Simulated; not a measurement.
# SnMg2, r2SCAN: a self-consistent calculation at fixed positions

Program: an electronic-structure code (development build), plane waves with its own PAW datasets. The cell is a known structure type with other elements put in, then strained and with its atoms displaced. It was generated, and needn't be a real material.

## Input

Lengths are in Å, energies in eV and positions fractional. Keys for the starting density, mixing and convergence are left out.

```yaml
crystal:
  lattice:
    - [0.068102, 3.473146, 3.432948]
    - [3.310173, 0.126611, 3.374439]
    - [3.41612, 3.520585, 0.020663]
  atoms:
    - { symbol: Sn, position: [0.867118, 0.026792, 0.068078] }
    - { symbol: Mg, position: [0.198443, 0.254949, 0.266978] }
    - { symbol: Mg, position: [0.789338, 0.742354, 0.745663] }
kpoints:
  mp_grid: { grid: [5, 5, 5], shift: [0.0, 0.5, 0.0] }
magnetization:
  spin_polarized: false
scf:
  occupations: { method: fermi_dirac }
  lower_state_search: "off"
hamiltonian:
  pseudopotentials: { kind: paw }
  xc: r2scan
basis:
  ecutwfc: 500
```

## Result

- Free energy: -9891.7312 eV per cell, -3297.2437 eV per atom (its zero depends on the PAW datasets)
- Energy extrapolated to zero smearing: -9891.7260 eV per cell
- Valence electrons: 34
- k-points at the start of the run: 63
- Spin: not polarised

Electrons near each atom are the smooth valence density's integral over a sphere (radii in Å: Sn 1.40, Mg 1.40). The spheres may overlap, only waves up to 11 Å⁻¹ are summed, and the values aren't ionic charges.

| Atom | Electrons |
|---|---|
| Sn 1 | 12.51 |
| Mg 2 | 8.90 |
| Mg 3 | 8.90 |

Long-wave Fourier components of the smooth valence density, as the integral over the cell of the density times exp(-iG·r), in electrons:

| h k l | d, Å | Re | Im |
|---|---|---|---|
| 1 1 1 | 3.989 | 7.08 | 2.42 |
| 0 0 1 | 3.959 | 8.16 | -4.19 |
| 1 0 0 | 3.884 | 11.1 | 7.59 |
| 0 1 0 | 3.796 | 9.07 | -1.67 |
| 1 0 1 | 3.429 | -6.13 | 3.68 |
| 1 1 0 | 3.393 | -7.24 | 4.98 |
| 0 1 1 | 3.326 | -7.25 | -4.59 |
| 1 1 2 | 2.451 | 19.2 | -1.65 |
| 2 1 1 | 2.441 | 14.6 | 6.23 |
| 1 0 -1 | 2.389 | 13.8 | 6.99 |
| 0 1 -1 | 2.384 | 18.8 | 2.24 |
| 1 2 1 | 2.361 | 18.8 | 0.64 |
| 1 -1 0 | 2.328 | 15.2 | 5.55 |
| 2 1 2 | 2.102 | 8.91 | 3.33 |

This state isn't known to be the ground state.
